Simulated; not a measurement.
# O7As2Mg2, PBE: a self-consistent calculation at fixed positions

Program: an electronic-structure code (development build), plane waves with its own PAW datasets. The cell is strained, with displaced atoms. It was generated, and needn't be a real material.

## Input

Lengths are in Å, energies in eV and positions fractional. Keys for the starting density, mixing and convergence are left out.

```yaml
crystal:
  lattice:
    - [3.311128, 4.102812, -0.042727]
    - [3.425908, -4.191647, -0.019255]
    - [1.212168, -0.002657, -4.756153]
  atoms:
    - { symbol: O, position: [0.424343, 0.072819, 0.266405] }
    - { symbol: O, position: [0.963228, 0.582489, 0.677953] }
    - { symbol: O, position: [0.588354, 0.897917, 0.691726] }
    - { symbol: O, position: [0.026568, 0.35624, 0.311476] }
    - { symbol: As, position: [0.212111, 0.189758, 0.130034] }
    - { symbol: As, position: [0.775965, 0.796201, 0.873355] }
    - { symbol: O, position: [0.402507, 0.372608, 0.799132] }
    - { symbol: O, position: [0.604499, 0.598005, 0.203699] }
    - { symbol: O, position: [0.016043, 0.012847, 0.974003] }
    - { symbol: Mg, position: [0.337799, 0.658202, 0.532302] }
    - { symbol: Mg, position: [0.695867, 0.331753, 0.510707] }
kpoints:
  mp_grid: { grid: [4, 4, 4], shift: [0.0, 0.5, 0.0] }
magnetization:
  spin_polarized: false
scf:
  occupations: { method: fermi_dirac }
  lower_state_search: "off"
hamiltonian:
  pseudopotentials: { kind: paw }
  xc: pbe
basis:
  ecutwfc: 420
```

## Result

- Free energy: -17531.9717 eV per cell, -1593.8156 eV per atom (its zero depends on the PAW datasets)
- Energy extrapolated to zero smearing: -17531.9717 eV per cell
- Valence electrons: 92
- k-points at the start of the run: 32
- Spin: not polarised

Electrons near each atom are the smooth valence density's integral over a sphere (radii in Å: O 0.95, As 1.40, Mg 1.40). The spheres may overlap, only waves up to 11 Å⁻¹ are summed, and the values aren't ionic charges.

| Atom | Electrons |
|---|---|
| O 1 | 5.88 |
| O 2 | 5.66 |
| O 3 | 5.95 |
| O 4 | 5.81 |
| As 5 | 17.10 |
| As 6 | 16.29 |
| O 7 | 5.82 |
| O 8 | 5.76 |
| O 9 | 5.99 |
| Mg 10 | 9.70 |
| Mg 11 | 9.78 |

Long-wave Fourier components of the smooth valence density, as the integral over the cell of the density times exp(-iG·r), in electrons:

| h k l | d, Å | Re | Im |
|---|---|---|---|
| 0 1 0 | 5.191 | -2.56 | -1.92 |
| 1 0 0 | 5.054 | -4.56 | 1.31 |
| 0 0 1 | 4.745 | 2.00 | 2.42 |
| 1 -1 0 | 4.146 | 18.4 | 1.38 |
| 0 1 1 | 3.914 | -3.87 | -2.69 |
| 1 0 1 | 3.872 | -5.54 | -2.62 |
| 1 1 0 | 3.256 | -13.9 | -5.60 |
| 0 1 -1 | 3.198 | 34.4 | 1.73 |
| 1 0 -1 | 3.155 | 23.3 | -1.16 |
| 1 -1 1 | 3.131 | 28.6 | -2.96 |
| 1 -1 -1 | 3.113 | 35.1 | -2.57 |
| 1 1 1 | 3.077 | -34.8 | 1.29 |
| 0 2 0 | 2.596 | -10.2 | -0.91 |
| 1 -2 0 | 2.570 | 19.4 | -1.17 |

This state isn't known to be the ground state.
